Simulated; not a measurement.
# O8Au2K4, r2SCAN: a self-consistent calculation at fixed positions

Program: an electronic-structure code (development build), plane waves with its own PAW datasets. The cell is a known structure type with other elements put in, at an estimated volume. It was generated, and needn't be a real material.

## Input

Lengths are in Å, energies in eV and positions fractional. Keys for the starting density, mixing and convergence are left out.

```yaml
crystal:
  lattice:
    - [0.0, 6.179715, 0.0]
    - [6.270816, -3.089857, 0.0]
    - [3.349841, 0.0, -6.880386]
  atoms:
    - { symbol: O, position: [0.336, 0.672, 0.623] }
    - { symbol: O, position: [0.664, 0.328, 0.377] }
    - { symbol: Au, position: [0.1755, 0.351, 0.7725] }
    - { symbol: Au, position: [0.8245, 0.649, 0.2275] }
    - { symbol: O, position: [0.084, 0.168, 0.649] }
    - { symbol: O, position: [0.916, 0.832, 0.351] }
    - { symbol: O, position: [0.38, 0.282, 0.926] }
    - { symbol: O, position: [0.098, 0.718, 0.074] }
    - { symbol: O, position: [0.62, 0.718, 0.074] }
    - { symbol: O, position: [0.902, 0.282, 0.926] }
    - { symbol: K, position: [0.846, 0.692, 0.741] }
    - { symbol: K, position: [0.154, 0.308, 0.259] }
    - { symbol: K, position: [0.51, 0.02, 0.765] }
    - { symbol: K, position: [0.49, 0.98, 0.235] }
kpoints:
  mp_grid: { grid: [4, 3, 3], shift: [0.5, 0.5, 0.0] }
magnetization:
  spin_polarized: false
scf:
  occupations: { method: fermi_dirac }
  lower_state_search: "off"
hamiltonian:
  pseudopotentials: { kind: paw }
  xc: r2scan
basis:
  ecutwfc: 500
```

## Result

- Free energy: -37027.9709 eV per cell, -2644.8551 eV per atom (its zero depends on the PAW datasets)
- Energy extrapolated to zero smearing: -37027.7836 eV per cell
- Valence electrons: 122
- k-points at the start of the run: 18
- Spin: not polarised

Electrons near each atom are the smooth valence density's integral over a sphere (radii in Å: O 0.95, Au 1.40, K 1.40). The spheres may overlap, only waves up to 11 Å⁻¹ are summed, and the values aren't ionic charges.

| Atom | Electrons |
|---|---|
| O 1 | 5.62 |
| O 2 | 5.62 |
| Au 3 | 19.13 |
| Au 4 | 19.13 |
| O 5 | 5.68 |
| O 6 | 5.68 |
| O 7 | 5.63 |
| O 8 | 5.63 |
| O 9 | 5.63 |
| O 10 | 5.63 |
| K 11 | 7.83 |
| K 12 | 7.83 |
| K 13 | 7.83 |
| K 14 | 7.83 |

Long-wave Fourier components of the smooth valence density, as its integral over the cell times exp(-iG·r), in electrons:

| h k l | d, Å | Re | Im |
|---|---|---|---|
| 0 0 1 | 6.880 | 10.9 | 0.00 |
| 0 1 1 | 5.772 | 20.1 | 0.00 |
| 0 1 0 | 5.638 | -13.9 | 0.00 |
| 1 0 0 | 5.419 | 12.9 | 0.00 |
| 1 -1 0 | 5.419 | 12.9 | 0.00 |
| 1 0 1 | 4.773 | 25.5 | 0.00 |
| 1 -1 -1 | 4.773 | 25.5 | 0.00 |
| 1 -1 1 | 3.879 | -24.4 | 0.00 |
| 1 0 -1 | 3.879 | -24.4 | 0.00 |
| 0 1 2 | 3.758 | 27.7 | 0.00 |
| 0 1 -1 | 3.648 | -24.9 | 0.00 |
| 1 -2 -1 | 3.446 | -12.4 | 0.00 |
| 1 1 1 | 3.446 | -12.4 | 0.00 |
| 0 0 2 | 3.440 | -37.5 | 0.00 |

This state isn't known to be the ground state.
